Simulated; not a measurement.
# NW, r2SCANh: a self-consistent calculation at fixed positions

Program: an electronic-structure code (development build), plane waves with its own PAW datasets. The cell is strained, with displaced atoms. It was generated, and needn't be a real material.

## Input

Lengths are in Å, energies in eV and positions fractional. Keys for the starting density, mixing and convergence are left out.

```yaml
crystal:
  lattice:
    - [-0.05558, 1.984667, 2.124123]
    - [1.987639, -0.024142, 2.092685]
    - [1.99672, 1.96231, -0.033223]
  atoms:
    - { symbol: "N", position: [0.459323, 0.510492, 0.565098] }
    - { symbol: W, position: [0.013448, 0.96371, 0.002533], spin: 1.0 }
kpoints:
  mp_grid: { grid: [5, 5, 5], shift: [0, 0, 0] }
magnetization:
  spin_polarized: true
scf:
  occupations: { method: cold, width: 0.0579 }
hamiltonian:
  pseudopotentials: { kind: paw }
  xc: r2scanh
basis:
  ecutwfc: 500
```

## Result

The hybrid ran on the mesh above. Its free energy and density were then corrected to a 7×8×7 mesh, by adding the change that an r2SCAN run showed between the two meshes.

- Free energy: -10778.2317 eV per cell, -5389.1159 eV per atom (its zero depends on the PAW datasets)
- Valence electrons: 19
- k-points at the start of the run: 63
- Spin: collinear
- Total spin moment of the cell: about 0.0 μB

Electrons near each atom are the smooth valence density's integral over a sphere (radii in Å: N 1.02, W 1.40). The spheres may overlap, only waves up to 11 Å⁻¹ are summed, and the values aren't ionic charges. The spin moments are the program's own, from other spheres that don't overlap.

| Atom | Electrons | Spin moment, μB |
|---|---|---|
| N 1 | 5.67 | 0.01 |
| W 2 | 13.95 | 0.03 |

Long-wave Fourier components of the smooth valence density, as the integral over the cell of the density times exp(-iG·r), in electrons:

| h k l | d, Å | Re | Im |
|---|---|---|---|
| 1 0 0 | 2.399 | 2.82 | -1.20 |
| 0 0 1 | 2.362 | 2.88 | 1.04 |
| 0 1 0 | 2.352 | 2.48 | 1.41 |
| 1 1 1 | 2.313 | 2.55 | 1.27 |
| 1 1 0 | 2.124 | 6.75 | 1.08 |
| 0 1 1 | 2.019 | 5.83 | -0.14 |
| 1 0 1 | 1.985 | 5.92 | -0.71 |
| 1 0 -1 | 1.487 | 2.60 | 0.61 |
| 0 1 -1 | 1.451 | 2.52 | 0.73 |
| 2 1 1 | 1.449 | 2.61 | 0.10 |
| 1 2 1 | 1.441 | 2.40 | 0.20 |
| 1 -1 0 | 1.432 | 2.31 | -0.10 |
| 1 1 2 | 1.399 | 2.03 | -0.42 |
| 2 1 0 | 1.280 | 0.30 | -0.24 |

This state isn't known to be the ground state. The atoms' spin moments are those before the correction to the finer mesh.
